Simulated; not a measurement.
# Li6Ce2Be4, PBE: a self-consistent calculation at fixed positions

Program: an electronic-structure code (development build), plane waves with its own PAW datasets. The cell is a known structure type with other elements put in, at an estimated volume. It was generated, and needn't be a real material.

## Input

Lengths are in Å, energies in eV and positions fractional. Keys for the starting density, mixing and convergence are left out.

```yaml
crystal:
  lattice:
    - [2.03547379, 3.52554259, 6.50586044]
    - [-2.03547379, 3.52554259, 0.0]
    - [2.03547379, 3.52554259, -6.50586044]
  atoms:
    - { symbol: Li, position: [0.49015, 0.3334, 0.84315] }
    - { symbol: Li, position: [0.99015, 0.3334, 0.34315] }
    - { symbol: Li, position: [0.00985, 0.6666, 0.65685] }
    - { symbol: Li, position: [0.50985, 0.6666, 0.15685] }
    - { symbol: Li, position: [0.25, 0.0, 0.75] }
    - { symbol: Li, position: [0.75, 0.0, 0.25] }
    - { symbol: Ce, position: [0.0, 0.0, 0.0] }
    - { symbol: Ce, position: [0.5, 0.0, 0.5] }
    - { symbol: Be, position: [0.29329, 0.3334, 0.04001] }
    - { symbol: Be, position: [0.79329, 0.3334, 0.54001] }
    - { symbol: Be, position: [0.20671, 0.6666, 0.45999] }
    - { symbol: Be, position: [0.70671, 0.6666, 0.95999] }
kpoints:
  mp_grid: { grid: [3, 5, 3], shift: [0.0, 0.5, 0.0] }
magnetization:
  spin_polarized: true
scf:
  occupations: { method: fermi_dirac, width: 0.0885 }
hamiltonian:
  pseudopotentials: { kind: paw }
  xc: pbe
basis:
  ecutwfc: 420
```

## Result

- Free energy: -14745.5548 eV per cell, -1228.7962 eV per atom (its zero depends on the PAW datasets)
- Energy extrapolated to zero smearing: -14745.3229 eV per cell
- Valence electrons: 50
- k-points at the start of the run: 23
- Spin: collinear
- Total spin moment of the cell: about 1.6 μB

Electrons near each atom are the smooth valence density's integral over a sphere (radii in Å: Li 1.40, Ce 1.40, Be 1.31). The spheres may overlap, only waves up to 11 Å⁻¹ are summed, and the values aren't ionic charges. The spin moments are the program's own, from other spheres that don't overlap.

| Atom | Electrons | Spin moment, μB |
|---|---|---|
| Li 1 | 2.96 | 0.01 |
| Li 2 | 2.96 | 0.01 |
| Li 3 | 2.96 | 0.01 |
| Li 4 | 2.96 | 0.01 |
| Li 5 | 2.84 | 0.01 |
| Li 6 | 2.84 | 0.01 |
| Ce 7 | 9.36 | 0.52 |
| Ce 8 | 9.36 | 0.52 |
| Be 9 | 1.68 | 0.03 |
| Be 10 | 1.68 | 0.03 |
| Be 11 | 1.68 | 0.03 |
| Be 12 | 1.68 | 0.03 |

Long-wave Fourier components of the smooth valence density, as its integral over the cell times exp(-iG·r), in electrons:

| h k l | d, Å | Re | Im |
|---|---|---|---|
| 1 0 -1 | 6.506 | 7.44 | 0.00 |
| 0 1 0 | 3.526 | 9.84 | 0.00 |
| 1 0 1 | 3.526 | 9.85 | 0.00 |
| 1 1 1 | 3.526 | 9.85 | 0.00 |
| 2 0 -2 | 3.253 | 9.28 | 0.00 |
| 0 0 2 | 3.100 | 4.79 | 0.00 |
| 1 1 -1 | 3.100 | 11.2 | 0.00 |
| 1 -1 -1 | 3.100 | 4.79 | 0.00 |
| 2 0 0 | 3.100 | 11.2 | 0.00 |
| 0 1 2 | 3.100 | 11.2 | 0.00 |
| 2 1 0 | 3.100 | 4.79 | 0.00 |
| 1 0 -3 | 2.391 | 15.6 | 0.00 |
| 2 1 -2 | 2.391 | 4.64 | 0.00 |
| 2 -1 -2 | 2.391 | 15.6 | 0.00 |

This state isn't known to be the ground state. An open f shell has many self-consistent states, and a run often ends in a higher one.
